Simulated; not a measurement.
# Sn4Nd2Rb2, PBE +U: a self-consistent calculation at fixed positions

Program: an electronic-structure code (development build), plane waves with its own PAW datasets. The cell is a known structure type with other elements put in, at an estimated volume. It was generated, and needn't be a real material.

## Input

Lengths are in Å, energies in eV and positions fractional. Keys for the starting density, mixing and convergence are left out.

```yaml
crystal:
  lattice:
    - [4.20511532, -2.42782371, 7.95517941]
    - [-2.10255766, 3.64174056, 0.0]
    - [4.20511532, 2.42782371, -7.95517941]
  atoms:
    - { symbol: Sn, position: [0.4644, 0.4644, 0.7678] }
    - { symbol: Sn, position: [0.9644, 0.4644, 0.2678] }
    - { symbol: Sn, position: [0.0356, 0.5356, 0.7322] }
    - { symbol: Sn, position: [0.5356, 0.5356, 0.2322] }
    - { symbol: Nd, position: [0.0, 0.0, 0.5], spin: 2.1 }
    - { symbol: Nd, position: [0.5, 0.0, 0.0], spin: -2.1 }
    - { symbol: Rb, position: [0.0, 0.0, 0.0] }
    - { symbol: Rb, position: [0.5, 0.0, 0.5] }
  symmetry: { detect: false, time_reversal: true }
kpoints:
  mp_grid: { grid: [3, 5, 3], shift: [0.5, 0.5, 0.0] }
magnetization:
  spin_polarized: true
scf:
  occupations: { method: fermi_dirac }
hamiltonian:
  pseudopotentials: { kind: paw }
  xc: pbe
  hubbard:
    projectors: atomic
    sites: [{ species: Nd, l: f, u: 6.19, j: 0.69 }]
basis:
  ecutwfc: 420
```

## Result

- Free energy: -45291.7819 eV per cell, -5661.4727 eV per atom (its zero depends on the PAW datasets)
- Energy extrapolated to zero smearing: -45291.7153 eV per cell
- Valence electrons: 102
- k-points at the start of the run: 23
- Spin: collinear
- Total spin moment of the cell: about 0.0 μB

Electrons near each atom are the smooth valence density's integral over a sphere (radii in Å: Sn 1.40, Nd 1.40, Rb 1.40). The spheres may overlap, only waves up to 11 Å⁻¹ are summed, and the values aren't ionic charges. The spin moments are the program's own, from other spheres that don't overlap.

| Atom | Electrons | Spin moment, μB |
|---|---|---|
| Sn 1 | 12.40 | 0.00 |
| Sn 2 | 12.40 | 0.00 |
| Sn 3 | 12.40 | 0.00 |
| Sn 4 | 12.40 | 0.00 |
| Nd 5 | 11.80 | 3.01 |
| Nd 6 | 11.80 | -3.01 |
| Rb 7 | 7.52 | 0.00 |
| Rb 8 | 7.52 | 0.00 |

Long-wave Fourier components of the smooth valence density, as its integral over the cell times exp(-iG·r), in electrons:

| h k l | d, Å | Re | Im |
|---|---|---|---|
| 1 0 -1 | 7.955 | -26.0 | 0.00 |
| 2 0 -2 | 3.978 | -3.02 | 0.00 |
| 1 -1 -1 | 3.600 | -1.48 | 0.00 |
| 1 0 1 | 3.600 | -1.51 | 0.00 |
| 1 -1 1 | 3.600 | -1.49 | 0.00 |
| 0 1 0 | 3.483 | -10.5 | 0.00 |
| 2 -1 0 | 3.483 | -10.4 | 0.00 |
| 0 0 2 | 3.483 | -10.4 | 0.00 |
| 2 -1 -2 | 3.108 | 52.5 | 0.00 |
| 0 1 -2 | 3.108 | 52.5 | 0.00 |
| 2 0 0 | 3.108 | 52.5 | 0.00 |
| 1 1 -1 | 2.895 | 12.4 | 0.00 |
| 1 0 -3 | 2.895 | 12.3 | 0.00 |
| 3 -1 -1 | 2.895 | 12.4 | 0.00 |

This state isn't known to be the ground state. An open f shell has many self-consistent states, and a run often ends in a higher one.
